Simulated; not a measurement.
# LiBiTe6, PBE: a self-consistent calculation at fixed positions

Program: an electronic-structure code (development build), plane waves with its own PAW datasets. The cell is a known structure type with other elements put in, at an estimated volume. It was generated, and needn't be a real material.

## Input

Lengths are in Å, energies in eV and positions fractional. Keys for the starting density, mixing and convergence are left out.

```yaml
crystal:
  lattice:
    - [6.823416, 0.0, 0.0]
    - [-3.411708, 5.909255, 0.0]
    - [0.0, -3.939499, 6.14164]
  atoms:
    - { symbol: Li, position: [0.5, 0.0, 0.5] }
    - { symbol: Bi, position: [0.0, 0.0, 0.0] }
    - { symbol: Te, position: [0.399, 0.214, 0.24] }
    - { symbol: Te, position: [0.026, 0.425, 0.24] }
    - { symbol: Te, position: [0.815, 0.841, 0.24] }
    - { symbol: Te, position: [0.601, 0.786, 0.76] }
    - { symbol: Te, position: [0.974, 0.575, 0.76] }
    - { symbol: Te, position: [0.185, 0.159, 0.76] }
kpoints:
  mp_grid: { grid: [3, 4, 3], shift: [0.0, 0.5, 0.0] }
magnetization:
  spin_polarized: false
scf:
  occupations: { method: fermi_dirac }
  lower_state_search: "off"
hamiltonian:
  pseudopotentials: { kind: paw }
  xc: pbe
basis:
  ecutwfc: 420
```

## Result

- Free energy: -54471.1228 eV per cell, -6808.8904 eV per atom (its zero depends on the PAW datasets)
- Energy extrapolated to zero smearing: -54470.9892 eV per cell
- Valence electrons: 114
- k-points at the start of the run: 18
- Spin: not polarised

Electrons near each atom are the smooth valence density's integral over a sphere (radii in Å: Li 1.40, Bi 1.40, Te 1.40). The spheres may overlap, only waves up to 11 Å⁻¹ are summed, and the values aren't ionic charges.

| Atom | Electrons |
|---|---|
| Li 1 | 2.38 |
| Bi 2 | 13.79 |
| Te 3 | 14.16 |
| Te 4 | 14.16 |
| Te 5 | 14.16 |
| Te 6 | 14.16 |
| Te 7 | 14.16 |
| Te 8 | 14.16 |

Long-wave Fourier components of the smooth valence density, as its integral over the cell times exp(-iG·r), in electrons:

| h k l | d, Å | Re | Im |
|---|---|---|---|
| 0 0 1 | 6.142 | 15.2 | 0.00 |
| 0 1 -1 | 5.627 | 25.2 | 0.00 |
| 1 0 0 | 5.627 | 25.2 | 0.00 |
| 1 -1 0 | 5.627 | 25.2 | 0.00 |
| 0 1 0 | 4.974 | 10.5 | 0.00 |
| 1 0 -1 | 4.974 | 10.5 | 0.00 |
| 1 -1 1 | 4.974 | 10.5 | 0.00 |
| 1 0 1 | 3.633 | 15.6 | 0.00 |
| 1 -1 -1 | 3.633 | 15.6 | 0.00 |
| 0 1 -2 | 3.633 | 15.6 | 0.00 |
| 2 -1 0 | 3.412 | -16.6 | 0.00 |
| 1 1 -1 | 3.412 | -16.6 | 0.00 |
| 1 -2 1 | 3.412 | -16.6 | 0.00 |
| 1 0 -2 | 3.127 | -5.24 | 0.00 |

This state isn't known to be the ground state.
